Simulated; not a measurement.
# NaBiCs2Cl6, BLYP: a self-consistent calculation at fixed positions

Program: an electronic-structure code (development build), plane waves with its own PAW datasets. The cell is strained, with displaced atoms. It was generated, and needn't be a real material.

## Input

Lengths are in Å, energies in eV and positions fractional. Keys for the starting density, mixing and convergence are left out.

```yaml
crystal:
  lattice:
    - [0.086174, 5.343812, 5.237785]
    - [5.337808, -0.005383, 5.329343]
    - [5.382069, 5.479631, -0.049645]
  atoms:
    - { symbol: Na, position: [0.003667, 0.012969, 0.989401] }
    - { symbol: Bi, position: [0.489908, 0.501739, 0.503246] }
    - { symbol: Cs, position: [0.256056, 0.256558, 0.243115] }
    - { symbol: Cs, position: [0.776326, 0.760302, 0.712436] }
    - { symbol: Cl, position: [0.74863, 0.252774, 0.25001] }
    - { symbol: Cl, position: [0.235791, 0.764814, 0.261963] }
    - { symbol: Cl, position: [0.267791, 0.749689, 0.73769] }
    - { symbol: Cl, position: [0.723562, 0.271279, 0.761255] }
    - { symbol: Cl, position: [0.266802, 0.265435, 0.725753] }
    - { symbol: Cl, position: [0.74101, 0.758258, 0.268523] }
kpoints:
  mp_grid: { grid: [3, 3, 3], shift: [0.5, 0.0, 0.0] }
magnetization:
  spin_polarized: false
scf:
  occupations: { method: cold, width: 0.1864 }
  lower_state_search: "off"
hamiltonian:
  pseudopotentials: { kind: paw }
  xc: blyp
basis:
  ecutwfc: 420
```

## Result

- Free energy: -31816.7665 eV per cell, -3181.6766 eV per atom (its zero depends on the PAW datasets)
- Energy extrapolated to zero smearing: -31816.7665 eV per cell
- Valence electrons: 84
- k-points at the start of the run: 14
- Spin: not polarised

Electrons near each atom are the smooth valence density's integral over a sphere (radii in Å: Na 1.40, Bi 1.40, Cs 1.40, Cl 1.28). The spheres may overlap, only waves up to 11 Å⁻¹ are summed, and the values aren't ionic charges.

| Atom | Electrons |
|---|---|
| Na 1 | 8.31 |
| Bi 2 | 12.72 |
| Cs 3 | 6.67 |
| Cs 4 | 6.68 |
| Cl 5 | 6.24 |
| Cl 6 | 6.24 |
| Cl 7 | 6.26 |
| Cl 8 | 6.24 |
| Cl 9 | 6.30 |
| Cl 10 | 6.24 |

Long-wave Fourier components of the smooth valence density, as the integral over the cell of the density times exp(-iG·r), in electrons:

| h k l | d, Å | Re | Im |
|---|---|---|---|
| 0 0 1 | 6.259 | -7.69 | 0.46 |
| 0 1 0 | 6.193 | -4.75 | -0.42 |
| 1 1 1 | 6.184 | -3.69 | -0.67 |
| 1 0 0 | 6.053 | -5.48 | -0.93 |
| 1 0 1 | 5.412 | 18.9 | -0.48 |
| 0 1 1 | 5.316 | 18.6 | -4.66 |
| 1 1 0 | 5.307 | 19.0 | 2.26 |
| 0 1 -1 | 3.840 | 16.2 | -1.87 |
| 1 1 2 | 3.840 | 16.1 | 1.90 |
| 1 2 1 | 3.771 | 16.0 | -1.12 |
| 1 -1 0 | 3.747 | 16.3 | -0.63 |
| 1 0 -1 | 3.740 | 15.8 | 1.15 |
| 2 1 1 | 3.740 | 16.0 | -0.85 |
| 1 0 2 | 3.296 | -2.13 | 0.66 |

This state isn't known to be the ground state.
